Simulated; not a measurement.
# O10RbNb3Sr2, r2SCAN: a self-consistent calculation at fixed positions

Program: an electronic-structure code (development build), plane waves with its own PAW datasets. The cell matches entry 1526803 of the Crystallography Open Database, at 1.000 times its volume per atom.

## Input

Lengths are in Å, energies in eV and positions fractional. Keys for the starting density, mixing and convergence are left out.

```yaml
crystal:
  lattice:
    - [3.8944, 0.0, 0.0]
    - [0.0, 3.8944, 0.0]
    - [0.0, 0.0, 15.271]
  atoms:
    - { symbol: O, position: [0.0, 0.5, 0.265] }
    - { symbol: O, position: [0.5, 0.0, 0.265] }
    - { symbol: O, position: [0.0, 0.5, 0.735] }
    - { symbol: O, position: [0.5, 0.0, 0.735] }
    - { symbol: O, position: [0.0, 0.0, 0.4] }
    - { symbol: O, position: [0.0, 0.0, 0.6] }
    - { symbol: Rb, position: [0.5, 0.5, 0.5] }
    - { symbol: O, position: [0.0, 0.5, 0.0] }
    - { symbol: O, position: [0.5, 0.0, 0.0] }
    - { symbol: Nb, position: [0.0, 0.0, 0.0] }
    - { symbol: Nb, position: [0.0, 0.0, 0.2887] }
    - { symbol: Nb, position: [0.0, 0.0, 0.7113] }
    - { symbol: Sr, position: [0.5, 0.5, 0.1461] }
    - { symbol: Sr, position: [0.5, 0.5, 0.8539] }
    - { symbol: O, position: [0.0, 0.0, 0.129] }
    - { symbol: O, position: [0.0, 0.0, 0.871] }
kpoints:
  mp_grid: { grid: [5, 5, 2], shift: [0.0, 0.0, 0.5] }
magnetization:
  spin_polarized: false
scf:
  occupations: { method: fermi_dirac, width: 0.0282 }
  lower_state_search: "off"
hamiltonian:
  pseudopotentials: { kind: paw }
  xc: r2scan
basis:
  ecutwfc: 500
```

## Result

- Free energy: -29787.5626 eV per cell, -1861.7227 eV per atom (its zero depends on the PAW datasets)
- Energy extrapolated to zero smearing: -29787.5626 eV per cell
- Valence electrons: 128
- k-points at the start of the run: 6
- Spin: not polarised

Electrons near each atom are the smooth valence density's integral over a sphere (radii in Å: O 0.95, Rb 1.40, Nb 1.40, Sr 1.40). The spheres may overlap, only waves up to 11 Å⁻¹ are summed, and the values aren't ionic charges.

| Atom | Electrons |
|---|---|
| O 1 | 5.83 |
| O 2 | 5.83 |
| O 3 | 5.83 |
| O 4 | 5.83 |
| O 5 | 5.83 |
| O 6 | 5.83 |
| Rb 7 | 7.44 |
| O 8 | 5.86 |
| O 9 | 5.86 |
| Nb 10 | 12.30 |
| Nb 11 | 12.50 |
| Nb 12 | 12.50 |
| Sr 13 | 8.03 |
| Sr 14 | 8.03 |
| O 15 | 5.75 |
| O 16 | 5.75 |

Long-wave Fourier components of the smooth valence density, as its integral over the cell times exp(-iG·r), in electrons:

| h k l | d, Å | Re | Im |
|---|---|---|---|
| 0 0 1 | 15.271 | 17.7 | 0.00 |
| 0 0 2 | 7.636 | -13.8 | 0.00 |
| 0 0 3 | 5.090 | 15.2 | 0.00 |
| 0 1 0 | 3.894 | 28.2 | 0.00 |
| 1 0 0 | 3.894 | 28.2 | 0.00 |
| 0 0 4 | 3.818 | 23.3 | 0.00 |
| 0 1 1 | 3.774 | 1.21 | 0.00 |
| 0 1 -1 | 3.774 | 1.21 | 0.00 |
| 1 0 1 | 3.774 | 1.21 | 0.00 |
| 1 0 -1 | 3.774 | 1.21 | 0.00 |
| 0 1 2 | 3.469 | -5.29 | 0.00 |
| 0 1 -2 | 3.469 | -5.29 | 0.00 |
| 1 0 2 | 3.469 | -5.29 | 0.00 |
| 1 0 -2 | 3.469 | -5.29 | 0.00 |

This state isn't known to be the ground state.
